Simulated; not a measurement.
# Li2Te2Ge2, a composed functional: a self-consistent calculation at fixed positions

Program: an electronic-structure code (development build), plane waves with its own PAW datasets. The cell is a known structure type with other elements put in, at an estimated volume. It was generated, and needn't be a real material.

## Input

Lengths are in Å, energies in eV and positions fractional. Keys for the starting density, mixing and convergence are left out.

```yaml
crystal:
  lattice:
    - [3.734491, 0.0, 0.0]
    - [0.0, 3.734491, 0.0]
    - [0.0, 0.0, 8.20237]
  atoms:
    - { symbol: Li, position: [0.0, 0.5, 0.241] }
    - { symbol: Li, position: [0.5, 0.0, 0.759] }
    - { symbol: Te, position: [0.0, 0.5, 0.62] }
    - { symbol: Te, position: [0.5, 0.0, 0.38] }
    - { symbol: Ge, position: [0.0, 0.0, 0.0] }
    - { symbol: Ge, position: [0.5, 0.5, 0.0] }
kpoints:
  mp_grid: { grid: [5, 5, 3], shift: [0.0, 0.0, 0.5] }
magnetization:
  spin_polarized: false
scf:
  occupations: { method: methfessel_paxton, width: 0.0138 }
  lower_state_search: "off"
hamiltonian:
  pseudopotentials: { kind: paw }
  xc: { exchange: r2scan, correlation: pbesol }
basis:
  ecutwfc: 500
```

## Result

- Free energy: -23036.2961 eV per cell, -3839.3827 eV per atom (its zero depends on the PAW datasets)
- Energy extrapolated to zero smearing: -23036.2958 eV per cell
- Valence electrons: 66
- k-points at the start of the run: 12
- Spin: not polarised

Electrons near each atom are the smooth valence density's integral over a sphere (radii in Å: Li 1.40, Te 1.40, Ge 1.40). The spheres may overlap, only waves up to 11 Å⁻¹ are summed, and the values aren't ionic charges.

| Atom | Electrons |
|---|---|
| Li 1 | 2.83 |
| Li 2 | 2.83 |
| Te 3 | 14.07 |
| Te 4 | 14.07 |
| Ge 5 | 12.94 |
| Ge 6 | 12.94 |

Long-wave Fourier components of the smooth valence density, as its integral over the cell times exp(-iG·r), in electrons:

| h k l | d, Å | Re | Im |
|---|---|---|---|
| 0 0 1 | 8.202 | 5.17 | 0.00 |
| 0 0 2 | 4.101 | 19.5 | 0.00 |
| 0 1 1 | 3.399 | 0.00 | -10.3 |
| 0 1 -1 | 3.399 | 0.00 | 10.3 |
| 1 0 1 | 3.399 | 0.00 | 10.3 |
| 1 0 -1 | 3.399 | 0.00 | -10.3 |
| 0 1 2 | 2.761 | 0.00 | 17.8 |
| 0 1 -2 | 2.761 | 0.00 | -17.8 |
| 1 0 2 | 2.761 | 0.00 | -17.8 |
| 1 0 -2 | 2.761 | 0.00 | 17.8 |
| 0 0 3 | 2.734 | 28.8 | 0.00 |
| 1 1 0 | 2.641 | -2.12 | 0.00 |
| 1 -1 0 | 2.641 | -2.12 | 0.00 |
| 1 1 1 | 2.514 | 28.5 | 0.00 |

This state isn't known to be the ground state.
